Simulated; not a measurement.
# P2Ni2Y, PBEsol: a self-consistent calculation at fixed positions

Program: an electronic-structure code (development build), plane waves with its own PAW datasets. The cell is strained, with displaced atoms. It was generated, and needn't be a real material.

## Input

Lengths are in Å, energies in eV and positions fractional. Keys for the starting density, mixing and convergence are left out.

```yaml
crystal:
  lattice:
    - [0.017233, 3.656593, 0.007159]
    - [3.787746, 0.017233, 0.034808]
    - [1.860403, 1.828257, -4.645614]
  atoms:
    - { symbol: P, position: [0.37616, 0.377415, 0.242378] }
    - { symbol: P, position: [0.613114, 0.619631, 0.760689] }
    - { symbol: Ni, position: [0.758308, 0.249591, 0.49622] }
    - { symbol: Ni, position: [0.239854, 0.752615, 0.510591] }
    - { symbol: "Y", position: [0.996919, 0.00072, 0.002444] }
kpoints:
  mp_grid: { grid: [5, 5, 4], shift: [0.5, 0.0, 0.5] }
magnetization:
  spin_polarized: false
scf:
  occupations: { method: fermi_dirac }
  lower_state_search: "off"
hamiltonian:
  pseudopotentials: { kind: paw }
  xc: pbesol
basis:
  ecutwfc: 420
```

## Result

- Free energy: -16890.5681 eV per cell, -3378.1136 eV per atom (its zero depends on the PAW datasets)
- Energy extrapolated to zero smearing: -16890.5455 eV per cell
- Valence electrons: 57
- k-points at the start of the run: 50
- Spin: not polarised

Electrons near each atom are the smooth valence density's integral over a sphere (radii in Å: P 1.39, Ni 1.38, Y 1.40). The spheres may overlap, only waves up to 11 Å⁻¹ are summed, and the values aren't ionic charges.

| Atom | Electrons |
|---|---|
| P 1 | 5.36 |
| P 2 | 5.39 |
| Ni 3 | 18.49 |
| Ni 4 | 18.49 |
| Y 5 | 9.16 |

Long-wave Fourier components of the smooth valence density, as the integral over the cell of the density times exp(-iG·r), in electrons:

| h k l | d, Å | Re | Im |
|---|---|---|---|
| 0 0 1 | 4.666 | -23.5 | 0.56 |
| 0 1 0 | 3.532 | 3.12 | -0.06 |
| 0 1 1 | 3.487 | 1.20 | -0.08 |
| 1 0 0 | 3.409 | 4.44 | 0.01 |
| 1 0 1 | 3.400 | 2.47 | -0.05 |
| 1 1 1 | 2.643 | -18.5 | 0.67 |
| 1 -1 0 | 2.619 | -18.5 | -0.15 |
| 0 1 -1 | 2.425 | 6.11 | 0.08 |
| 0 1 2 | 2.383 | 7.40 | -0.27 |
| 1 0 -1 | 2.374 | 2.46 | 0.12 |
| 1 0 2 | 2.365 | 4.15 | 0.01 |
| 0 0 2 | 2.333 | 25.4 | -1.09 |
| 1 1 0 | 2.315 | 27.2 | 0.03 |
| 1 -1 1 | 2.293 | 26.9 | -0.17 |

This state isn't known to be the ground state. Spin polarisation was switched off, and a magnetic state may lie much lower.
